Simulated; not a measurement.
# F8B4Mg4, PBE: a self-consistent calculation at fixed positions

Program: an electronic-structure code (development build), plane waves with its own PAW datasets. The cell is disordered. It was generated, and needn't be a real material.

## Input

Lengths are in Å, energies in eV and positions fractional. Keys for the starting density, mixing and convergence are left out.

```yaml
crystal:
  lattice:
    - [5.395749, 0.100505, -0.353346]
    - [-0.276749, 6.66229, 0.391695]
    - [-1.094077, -0.877524, 6.209084]
  atoms:
    - { symbol: F, position: [0.608999, 0.257049, 0.332625] }
    - { symbol: F, position: [0.871599, 0.603824, 0.527107] }
    - { symbol: F, position: [0.37327, 0.384994, 0.101648] }
    - { symbol: F, position: [0.35433, 0.358368, 0.792611] }
    - { symbol: F, position: [0.644098, 0.527308, 0.02112] }
    - { symbol: F, position: [0.011468, 0.65054, 0.284714] }
    - { symbol: F, position: [0.15258, 0.638392, 0.035862] }
    - { symbol: F, position: [0.418074, 0.411021, 0.499777] }
    - { symbol: B, position: [0.353445, 0.093147, 0.943741] }
    - { symbol: B, position: [0.970717, 0.418383, 0.787356] }
    - { symbol: B, position: [0.06892, 0.338723, 0.251224] }
    - { symbol: B, position: [0.579946, 0.141862, 0.681351] }
    - { symbol: Mg, position: [0.014815, 0.070774, 0.5447] }
    - { symbol: Mg, position: [0.866401, 0.933458, 0.042359] }
    - { symbol: Mg, position: [0.364202, 0.724134, 0.736122] }
    - { symbol: Mg, position: [0.443195, 0.891704, 0.307433] }
kpoints:
  mp_grid: { grid: [4, 3, 3], shift: [0.5, 0.5, 0.0] }
magnetization:
  spin_polarized: false
scf:
  occupations: { method: fermi_dirac }
  lower_state_search: "off"
hamiltonian:
  pseudopotentials: { kind: paw }
  xc: pbe
basis:
  ecutwfc: 420
```

## Result

- Free energy: -14761.8664 eV per cell, -922.6166 eV per atom (its zero depends on the PAW datasets)
- Energy extrapolated to zero smearing: -14761.7583 eV per cell
- Valence electrons: 108
- k-points at the start of the run: 18
- Spin: not polarised

Electrons near each atom are the smooth valence density's integral over a sphere (radii in Å: F 0.96, B 1.15, Mg 1.40). The spheres may overlap, only waves up to 11 Å⁻¹ are summed, and the values aren't ionic charges.

| Atom | Electrons |
|---|---|
| F 1 | 6.57 |
| F 2 | 6.56 |
| F 3 | 6.57 |
| F 4 | 6.63 |
| F 5 | 6.58 |
| F 6 | 6.60 |
| F 7 | 6.63 |
| F 8 | 6.60 |
| B 9 | 2.11 |
| B 10 | 1.89 |
| B 11 | 1.87 |
| B 12 | 2.05 |
| Mg 13 | 8.72 |
| Mg 14 | 8.63 |
| Mg 15 | 8.57 |
| Mg 16 | 8.65 |

Long-wave Fourier components of the smooth valence density, as its integral over the cell times exp(-iG·r), in electrons:

| h k l | d, Å | Re | Im |
|---|---|---|---|
| 0 1 0 | 6.655 | -13.3 | 3.50 |
| 0 0 1 | 6.162 | 0.15 | -7.54 |
| 1 0 0 | 5.248 | -7.14 | -9.67 |
| 0 1 -1 | 4.718 | -7.10 | 8.53 |
| 1 0 -1 | 4.575 | -9.73 | -0.21 |
| 0 1 1 | 4.347 | -3.07 | 4.04 |
| 1 -1 0 | 4.215 | 6.83 | -4.91 |
| 1 1 0 | 4.032 | 8.37 | 18.1 |
| 1 1 -1 | 3.808 | -6.30 | 4.01 |
| 1 -1 -1 | 3.733 | 14.5 | -4.65 |
| 1 0 1 | 3.592 | 5.46 | -3.08 |
| 0 2 0 | 3.327 | 5.30 | 2.28 |
| 1 -1 1 | 3.270 | -4.19 | 13.1 |
| 0 0 2 | 3.081 | 7.96 | -4.58 |

This state isn't known to be the ground state.
